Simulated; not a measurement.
# Si2Sb4S8Br2, a composed functional: a self-consistent calculation at fixed positions

Program: an electronic-structure code (development build), plane waves with its own PAW datasets. The cell is a known structure type with other elements put in, at an estimated volume. It was generated, and needn't be a real material.

## Input

Lengths are in Å, energies in eV and positions fractional. Keys for the starting density, mixing and convergence are left out.

```yaml
crystal:
  lattice:
    - [0.0, 3.775354, 0.0]
    - [9.849409, -1.887677, 0.0]
    - [-4.307926, 1.887677, -9.943827]
  atoms:
    - { symbol: Si, position: [0.33668, 0.10714, 0.43378] }
    - { symbol: Si, position: [0.66332, 0.89286, 0.56622] }
    - { symbol: Sb, position: [0.04659, 0.31008, 0.2169] }
    - { symbol: Sb, position: [0.95341, 0.68992, 0.7831] }
    - { symbol: Sb, position: [0.70494, 0.31292, 0.90304] }
    - { symbol: Sb, position: [0.29506, 0.68708, 0.09696] }
    - { symbol: S, position: [0.2123, 0.0764, 0.6518] }
    - { symbol: S, position: [0.7877, 0.9236, 0.3482] }
    - { symbol: S, position: [0.3195, 0.5075, 0.8685] }
    - { symbol: S, position: [0.6805, 0.4925, 0.1315] }
    - { symbol: S, position: [0.1013, 0.1779, 0.9753] }
    - { symbol: S, position: [0.8987, 0.8221, 0.0247] }
    - { symbol: S, position: [0.4634, 0.139, 0.2122] }
    - { symbol: S, position: [0.5366, 0.861, 0.7878] }
    - { symbol: Br, position: [0.89602, 0.32676, 0.53472] }
    - { symbol: Br, position: [0.10398, 0.67324, 0.46528] }
kpoints:
  mp_grid: { grid: [5, 2, 2], shift: [0.5, 0.0, 0.5] }
magnetization:
  spin_polarized: false
scf:
  occupations: { method: gaussian, width: 0.0393 }
  lower_state_search: "off"
hamiltonian:
  pseudopotentials: { kind: paw }
  xc:
    exchange: { pbe: { weight: 1.0, kappa: 1.193, mu: 0.2642 } }
    correlation: pbe
basis:
  ecutwfc: 420
```

## Result

- Free energy: -40349.5521 eV per cell, -2521.8470 eV per atom (its zero depends on the PAW datasets)
- Energy extrapolated to zero smearing: -40349.5478 eV per cell
- Valence electrons: 130
- k-points at the start of the run: 10
- Spin: not polarised

Electrons near each atom are the smooth valence density's integral over a sphere (radii in Å: Si 1.40, Sb 1.40, S 1.32, Br 1.40). The spheres may overlap, only waves up to 11 Å⁻¹ are summed, and the values aren't ionic charges.

| Atom | Electrons |
|---|---|
| Si 1 | 2.98 |
| Si 2 | 2.98 |
| Sb 3 | 13.05 |
| Sb 4 | 13.05 |
| Sb 5 | 13.02 |
| Sb 6 | 13.02 |
| S 7 | 5.26 |
| S 8 | 5.26 |
| S 9 | 5.40 |
| S 10 | 5.40 |
| S 11 | 5.41 |
| S 12 | 5.41 |
| S 13 | 5.35 |
| S 14 | 5.35 |
| Br 15 | 6.04 |
| Br 16 | 6.04 |

Long-wave Fourier components of the smooth valence density, as its integral over the cell times exp(-iG·r), in electrons:

| h k l | d, Å | Re | Im |
|---|---|---|---|
| 0 0 1 | 9.944 | 24.5 | 0.00 |
| 0 1 0 | 9.038 | -10.9 | 0.00 |
| 0 1 -1 | 8.604 | -3.85 | 0.00 |
| 0 1 1 | 5.661 | -25.6 | 0.00 |
| 0 1 -2 | 5.345 | -5.28 | 0.00 |
| 0 0 2 | 4.972 | -4.16 | 0.00 |
| 0 2 -1 | 4.915 | -16.9 | 0.00 |
| 0 2 0 | 4.519 | -30.4 | 0.00 |
| 0 2 -2 | 4.302 | 9.48 | 0.00 |
| 0 1 2 | 3.769 | 4.73 | 0.00 |
| 1 0 0 | 3.688 | 15.9 | 0.00 |
| 1 -1 1 | 3.688 | 15.9 | 0.00 |
| 0 1 -3 | 3.610 | -23.3 | 0.00 |
| 0 2 1 | 3.609 | -10.8 | 0.00 |

This state isn't known to be the ground state.
